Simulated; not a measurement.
# O2CoLi, HSE06: a self-consistent calculation at fixed positions

Program: an electronic-structure code (development build), plane waves with its own PAW datasets. The cell matches entry 1533825 of the Crystallography Open Database, at 1.028 times its volume per atom.

## Input

Lengths are in Å, energies in eV and positions fractional. Keys for the starting density, mixing and convergence are left out.

```yaml
crystal:
  lattice:
    - [1.41995, 2.459419, 0.0]
    - [-1.41995, 2.459419, 0.0]
    - [0.0, -1.639613, 4.725768]
  atoms:
    - { symbol: O, position: [0.2268, 0.2268, 0.6804] }
    - { symbol: O, position: [0.7732, 0.7732, 0.3196] }
    - { symbol: Co, position: [0.0, 0.0, 0.0], spin: 3.0 }
    - { symbol: Li, position: [0.5, 0.5, 0.5] }
kpoints:
  mp_grid: { grid: [7, 7, 4], shift: [0, 0, 0] }
magnetization:
  spin_polarized: true
scf:
  occupations: { method: fermi_dirac, width: 0.0768 }
hamiltonian:
  pseudopotentials: { kind: paw }
  xc: hse06
basis:
  ecutwfc: 420
```

## Result

- Free energy: -6461.6251 eV per cell, -1615.4063 eV per atom (its zero depends on the PAW datasets)
- Energy extrapolated to zero smearing: -6461.6233 eV per cell
- Valence electrons: 32
- k-points at the start of the run: 60
- Spin: collinear
- Total spin moment of the cell: about 4.0 μB

Electrons near each atom are the smooth valence density's integral over a sphere (radii in Å: O 0.95, Co 1.39, Li 1.40). The spheres may overlap, only waves up to 11 Å⁻¹ are summed, and the values aren't ionic charges. The spin moments are the program's own, from other spheres that don't overlap.

| Atom | Electrons | Spin moment, μB |
|---|---|---|
| O 1 | 5.62 | 0.51 |
| O 2 | 5.62 | 0.51 |
| Co 3 | 16.02 | 2.94 |
| Li 4 | 5.48 | 0.01 |

Long-wave Fourier components of the smooth valence density, as its integral over the cell times exp(-iG·r), in electrons:

| h k l | d, Å | Re | Im |
|---|---|---|---|
| 0 0 1 | 4.726 | 7.60 | 0.00 |
| 0 1 0 | 2.423 | 10.3 | 0.00 |
| 1 0 0 | 2.423 | 10.3 | 0.00 |
| 1 1 -1 | 2.423 | 10.3 | 0.00 |
| 0 0 2 | 2.363 | 7.68 | 0.00 |
| 0 1 -1 | 2.324 | 5.35 | 0.00 |
| 1 0 -1 | 2.324 | 5.35 | 0.00 |
| 1 1 0 | 2.324 | 5.43 | 0.00 |
| 0 1 1 | 2.021 | 16.2 | 0.00 |
| 1 0 1 | 2.021 | 16.2 | 0.00 |
| 1 1 -2 | 2.021 | 16.1 | 0.00 |
| 0 1 -2 | 1.858 | 11.0 | 0.00 |
| 1 0 -2 | 1.858 | 11.0 | 0.00 |
| 1 1 1 | 1.858 | 11.2 | 0.00 |

This state isn't known to be the ground state. A hybrid can settle in a wrong state on a partly filled d or f shell, so these values are doubtful.
